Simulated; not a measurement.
# AgO2Fe, HSE06: a self-consistent calculation at fixed positions

Program: an electronic-structure code (development build), plane waves with its own PAW datasets. The cell is strained, with displaced atoms. It was generated, and needn't be a real material.

## Input

Lengths are in Å, energies in eV and positions fractional. Keys for the starting density, mixing and convergence are left out.

```yaml
crystal:
  lattice:
    - [3.042534, -0.023453, -0.093446]
    - [-1.541578, 2.672206, 0.000218]
    - [-1.718572, 0.789057, 6.101453]
  atoms:
    - { symbol: Ag, position: [0.998559, 0.000942, 0.023391] }
    - { symbol: O, position: [0.102991, 0.886439, 0.334305] }
    - { symbol: O, position: [0.853854, 0.092938, 0.665696] }
    - { symbol: Fe, position: [0.517311, 0.538594, 0.497313] }
kpoints:
  mp_grid: { grid: [5, 4, 2], shift: [0, 0, 0] }
magnetization:
  spin_polarized: false
scf:
  occupations: { method: fermi_dirac, width: 0.0165 }
hamiltonian:
  pseudopotentials: { kind: paw }
  xc: hse06
basis:
  ecutwfc: 420
```

## Result

The hybrid ran on the mesh above. Its free energy and density were then corrected to a 7×7×3 mesh, by adding the change that a PBE run showed between the two meshes.

- Free energy: -13203.5486 eV per cell, -3300.8872 eV per atom (its zero depends on the PAW datasets)
- Valence electrons: 47
- k-points at the start of the run: 22
- Spin: not polarised

Electrons near each atom are the smooth valence density's integral over a sphere (radii in Å: Ag 1.40, O 0.95, Fe 1.40). The spheres may overlap, only waves up to 11 Å⁻¹ are summed, and the values aren't ionic charges.

| Atom | Electrons |
|---|---|
| Ag 1 | 18.30 |
| O 2 | 5.76 |
| O 3 | 5.66 |
| Fe 4 | 16.08 |

Long-wave Fourier components of the smooth valence density, as its integral over the cell times exp(-iG·r), in electrons:

| h k l | d, Å | Re | Im |
|---|---|---|---|
| 0 0 1 | 6.059 | -3.35 | -2.70 |
| 0 0 2 | 3.029 | 19.1 | -3.32 |
| 0 1 0 | 2.645 | 7.67 | 2.89 |
| 1 -1 -1 | 2.643 | 7.20 | 1.07 |
| 1 0 0 | 2.566 | 6.45 | 1.98 |
| 1 0 -1 | 2.566 | 23.1 | 0.71 |
| 0 1 1 | 2.527 | 21.7 | -3.88 |
| 1 -1 0 | 2.526 | 22.1 | 1.57 |
| 0 1 -1 | 2.332 | 12.6 | -1.50 |
| 1 -1 -2 | 2.331 | 12.5 | 3.56 |
| 1 0 1 | 2.202 | 12.0 | -3.05 |
| 1 0 -2 | 2.201 | -6.48 | 3.27 |
| 0 1 2 | 2.110 | -5.82 | -1.23 |
| 1 -1 1 | 2.109 | -5.63 | -2.92 |

This state isn't known to be the ground state.
